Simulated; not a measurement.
# Y3Li4N6Ge2, a composed functional: a self-consistent calculation at fixed positions

Program: an electronic-structure code (development build), plane waves with its own PAW datasets. The cell is a known structure type with other elements put in, at an estimated volume. It was generated, and needn't be a real material.

## Input

Lengths are in Å, energies in eV and positions fractional. Keys for the starting density, mixing and convergence are left out.

```yaml
crystal:
  lattice:
    - [2.994308, 4.887026, 0.0]
    - [2.994308, -4.887026, 0.0]
    - [0.13744, 0.0, -6.156019]
  atoms:
    - { symbol: "Y", position: [0.0, 0.0, 0.0] }
    - { symbol: Li, position: [0.542, 0.183, 0.8853] }
    - { symbol: Li, position: [0.817, 0.458, 0.1147] }
    - { symbol: Li, position: [0.458, 0.817, 0.1147] }
    - { symbol: Li, position: [0.183, 0.542, 0.8853] }
    - { symbol: "Y", position: [0.1898, 0.8102, 0.5] }
    - { symbol: "Y", position: [0.8102, 0.1898, 0.5] }
    - { symbol: "N", position: [0.5499, 0.8609, 0.8007] }
    - { symbol: "N", position: [0.1391, 0.4501, 0.1993] }
    - { symbol: "N", position: [0.4501, 0.1391, 0.1993] }
    - { symbol: "N", position: [0.8609, 0.5499, 0.8007] }
    - { symbol: "N", position: [0.3009, 0.3009, 0.6303] }
    - { symbol: "N", position: [0.6991, 0.6991, 0.3697] }
    - { symbol: Ge, position: [0.6122, 0.6122, 0.6787] }
    - { symbol: Ge, position: [0.3878, 0.3878, 0.3213] }
kpoints:
  mp_grid: { grid: [4, 4, 3], shift: [0.0, 0.0, 0.5] }
magnetization:
  spin_polarized: false
scf:
  occupations: { method: methfessel_paxton, width: 0.0204 }
  lower_state_search: "off"
hamiltonian:
  pseudopotentials: { kind: paw }
  xc: { exchange: { pbe: 0.1, rpbe: 0.9 }, correlation: vwn5 }
basis:
  ecutwfc: 420
```

## Result

- Free energy: -23558.7034 eV per cell, -1570.5802 eV per atom (its zero depends on the PAW datasets)
- Energy extrapolated to zero smearing: -23558.7035 eV per cell
- Valence electrons: 103
- k-points at the start of the run: 17
- Spin: not polarised

Electrons near each atom are the smooth valence density's integral over a sphere (radii in Å: Y 1.40, Li 1.40, N 1.02, Ge 1.40). The spheres may overlap, only waves up to 11 Å⁻¹ are summed, and the values aren't ionic charges.

| Atom | Electrons |
|---|---|
| Y 1 | 8.95 |
| Li 2 | 3.66 |
| Li 3 | 3.66 |
| Li 4 | 3.66 |
| Li 5 | 3.66 |
| Y 6 | 9.01 |
| Y 7 | 9.01 |
| N 8 | 5.03 |
| N 9 | 5.03 |
| N 10 | 5.03 |
| N 11 | 5.03 |
| N 12 | 4.94 |
| N 13 | 4.94 |
| Ge 14 | 14.53 |
| Ge 15 | 14.53 |

Long-wave Fourier components of the smooth valence density, as its integral over the cell times exp(-iG·r), in electrons:

| h k l | d, Å | Re | Im |
|---|---|---|---|
| 0 0 1 | 6.156 | -12.5 | 0.00 |
| 0 1 0 | 5.105 | -12.2 | 0.00 |
| 1 0 0 | 5.105 | -12.2 | 0.00 |
| 1 -1 0 | 4.887 | 15.9 | 0.00 |
| 0 1 1 | 3.967 | -5.63 | 0.00 |
| 1 0 1 | 3.967 | -5.63 | 0.00 |
| 0 1 -1 | 3.894 | 21.7 | 0.00 |
| 1 0 -1 | 3.894 | 21.7 | 0.00 |
| 1 -1 1 | 3.828 | -4.54 | 0.00 |
| 1 -1 -1 | 3.828 | -4.54 | 0.00 |
| 0 0 2 | 3.078 | -7.08 | 0.00 |
| 1 1 0 | 2.994 | -0.12 | 0.00 |
| 1 -2 0 | 2.862 | -12.0 | 0.00 |
| 2 -1 0 | 2.862 | -12.0 | 0.00 |

This state isn't known to be the ground state.
